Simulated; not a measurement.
# Au4Se8Na4, PBE: a self-consistent calculation at fixed positions

Program: an electronic-structure code (development build), plane waves with its own PAW datasets. The cell is a slab in vacuum. It was generated, and needn't be a real material.

## Input

Lengths are in Å, energies in eV and positions fractional. Keys for the starting density, mixing and convergence are left out.

```yaml
crystal:
  lattice:
    - [6.770906, 0.0, 0.0]
    - [0.0327, -8.405606, 0.0]
    - [0.0, 0.0, 22.41503979]
  atoms:
    - { symbol: Au, position: [0.895884, 0.61503, 0.46010738] }
    - { symbol: Au, position: [0.268144, 0.14439, 0.62328455] }
    - { symbol: Au, position: [0.730846, 0.394044, 0.61392941] }
    - { symbol: Au, position: [0.449595, 0.906017, 0.44179646] }
    - { symbol: Se, position: [0.101806, 0.839862, 0.50932116] }
    - { symbol: Se, position: [0.055788, 0.333498, 0.56470093] }
    - { symbol: Se, position: [0.564722, 0.12535, 0.56657784] }
    - { symbol: Se, position: [0.626497, 0.660677, 0.51378189] }
    - { symbol: Na, position: [0.399965, 0.38262, 0.47719506] }
    - { symbol: Na, position: [0.749682, 0.870365, 0.60829587] }
    - { symbol: Na, position: [0.311757, 0.623122, 0.6183348] }
    - { symbol: Na, position: [0.891148, 0.160034, 0.45657145] }
    - { symbol: Se, position: [0.189195, 0.58441, 0.38293259] }
    - { symbol: Se, position: [0.268083, 0.061351, 0.3907443] }
    - { symbol: Se, position: [0.737039, 0.446358, 0.39565482] }
    - { symbol: Se, position: [0.713423, 0.903705, 0.37671545] }
kpoints:
  mp_grid: { grid: [3, 2, 1], shift: [0.0, 0.5, 0.0] }
magnetization:
  spin_polarized: false
scf:
  occupations: { method: fermi_dirac }
hamiltonian:
  pseudopotentials: { kind: paw }
  xc: pbe
basis:
  ecutwfc: 420
```

## Result

- Free energy: -102293.7365 eV per cell, -6393.3585 eV per atom (its zero depends on the PAW datasets)
- Energy extrapolated to zero smearing: -102293.4801 eV per cell
- Valence electrons: 240
- k-points at the start of the run: 3
- Spin: not polarised

Electrons near each atom are the smooth valence density's integral over a sphere (radii in Å: Au 1.40, Se 1.40, Na 1.40). The spheres may overlap, only waves up to 11 Å⁻¹ are summed, and the values aren't ionic charges.

| Atom | Electrons |
|---|---|
| Au 1 | 18.15 |
| Au 2 | 17.81 |
| Au 3 | 17.71 |
| Au 4 | 18.11 |
| Se 5 | 14.83 |
| Se 6 | 14.98 |
| Se 7 | 15.01 |
| Se 8 | 15.21 |
| Na 9 | 8.24 |
| Na 10 | 8.26 |
| Na 11 | 8.12 |
| Na 12 | 8.22 |
| Se 13 | 14.67 |
| Se 14 | 15.21 |
| Se 15 | 14.97 |
| Se 16 | 14.91 |

Long-wave Fourier components of the smooth valence density, as the integral over the cell of the density times exp(-iG·r), in electrons:

| h k l | d, Å | Re | Im |
|---|---|---|---|
| 0 0 1 | 22.415 | -203 | -4.63 |
| 0 0 2 | 11.207 | 112 | 8.28 |
| 0 1 0 | 8.406 | -1.31 | 2.90 |
| 0 1 1 | 7.870 | 27.1 | -9.10 |
| 0 1 -1 | 7.870 | -23.0 | -2.68 |
| 0 0 3 | 7.472 | -10.8 | -10.3 |
| 1 0 0 | 6.771 | -8.96 | 9.29 |
| 0 1 2 | 6.724 | -41.8 | 17.8 |
| 0 1 -2 | 6.724 | 34.6 | 8.85 |
| 1 0 1 | 6.482 | 8.14 | -12.4 |
| 1 0 -1 | 6.482 | 4.52 | -6.64 |
| 1 0 2 | 5.795 | -1.37 | 13.3 |
| 1 0 -2 | 5.795 | 1.68 | 5.73 |
| 0 0 4 | 5.604 | -54.6 | 10.6 |

This state isn't known to be the ground state.
